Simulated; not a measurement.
# InRb2Cl6Na, PBE: a self-consistent calculation at fixed positions

Program: an electronic-structure code (development build), plane waves with its own PAW datasets. The cell is a known structure type with other elements put in, at an estimated volume. It was generated, and needn't be a real material.

## Input

Lengths are in Å, energies in eV and positions fractional. Keys for the starting density, mixing and convergence are left out.

```yaml
crystal:
  lattice:
    - [0.0, 5.327127, 5.327127]
    - [5.327127, 0.0, 5.327127]
    - [5.327127, 5.327127, 0.0]
  atoms:
    - { symbol: In, position: [0.5, 0.5, 0.5] }
    - { symbol: Rb, position: [0.25, 0.25, 0.25] }
    - { symbol: Rb, position: [0.75, 0.75, 0.75] }
    - { symbol: Cl, position: [0.73859, 0.26141, 0.26141] }
    - { symbol: Cl, position: [0.26141, 0.73859, 0.26141] }
    - { symbol: Cl, position: [0.26141, 0.73859, 0.73859] }
    - { symbol: Cl, position: [0.73859, 0.26141, 0.73859] }
    - { symbol: Cl, position: [0.26141, 0.26141, 0.73859] }
    - { symbol: Cl, position: [0.73859, 0.73859, 0.26141] }
    - { symbol: Na, position: [0.0, 0.0, 0.0] }
kpoints:
  mp_grid: { grid: [3, 3, 3], shift: [0.0, 0.0, 0.0] }
magnetization:
  spin_polarized: false
scf:
  occupations: { method: fermi_dirac }
  lower_state_search: "off"
hamiltonian:
  pseudopotentials: { kind: paw }
  xc: pbe
basis:
  ecutwfc: 420
```

## Result

- Free energy: -20112.2909 eV per cell, -2011.2291 eV per atom (its zero depends on the PAW datasets)
- Energy extrapolated to zero smearing: -20112.2909 eV per cell
- Valence electrons: 82
- k-points at the start of the run: 4
- Spin: not polarised

Electrons near each atom are the smooth valence density's integral over a sphere (radii in Å: In 1.40, Rb 1.40, Cl 1.28, Na 1.40). The spheres may overlap, only waves up to 11 Å⁻¹ are summed, and the values aren't ionic charges.

| Atom | Electrons |
|---|---|
| In 1 | 11.34 |
| Rb 2 | 7.42 |
| Rb 3 | 7.42 |
| Cl 4 | 6.22 |
| Cl 5 | 6.22 |
| Cl 6 | 6.22 |
| Cl 7 | 6.22 |
| Cl 8 | 6.22 |
| Cl 9 | 6.22 |
| Na 10 | 8.24 |

Long-wave Fourier components of the smooth valence density, as its integral over the cell times exp(-iG·r), in electrons:

| h k l | d, Å | Re | Im |
|---|---|---|---|
| 0 1 0 | 6.151 | -5.49 | 0.00 |
| 1 0 0 | 6.151 | -5.49 | 0.00 |
| 0 0 1 | 6.151 | -5.49 | 0.00 |
| 1 1 1 | 6.151 | -5.49 | 0.00 |
| 0 1 1 | 5.327 | 16.5 | 0.00 |
| 1 0 1 | 5.327 | 16.5 | 0.00 |
| 1 1 0 | 5.327 | 16.5 | 0.00 |
| 1 -1 0 | 3.767 | 17.4 | 0.00 |
| 1 2 1 | 3.767 | 17.4 | 0.00 |
| 2 1 1 | 3.767 | 17.4 | 0.00 |
| 0 1 -1 | 3.767 | 17.4 | 0.00 |
| 1 0 -1 | 3.767 | 17.4 | 0.00 |
| 1 1 2 | 3.767 | 17.4 | 0.00 |
| 0 2 1 | 3.212 | -0.52 | 0.00 |

This state isn't known to be the ground state.
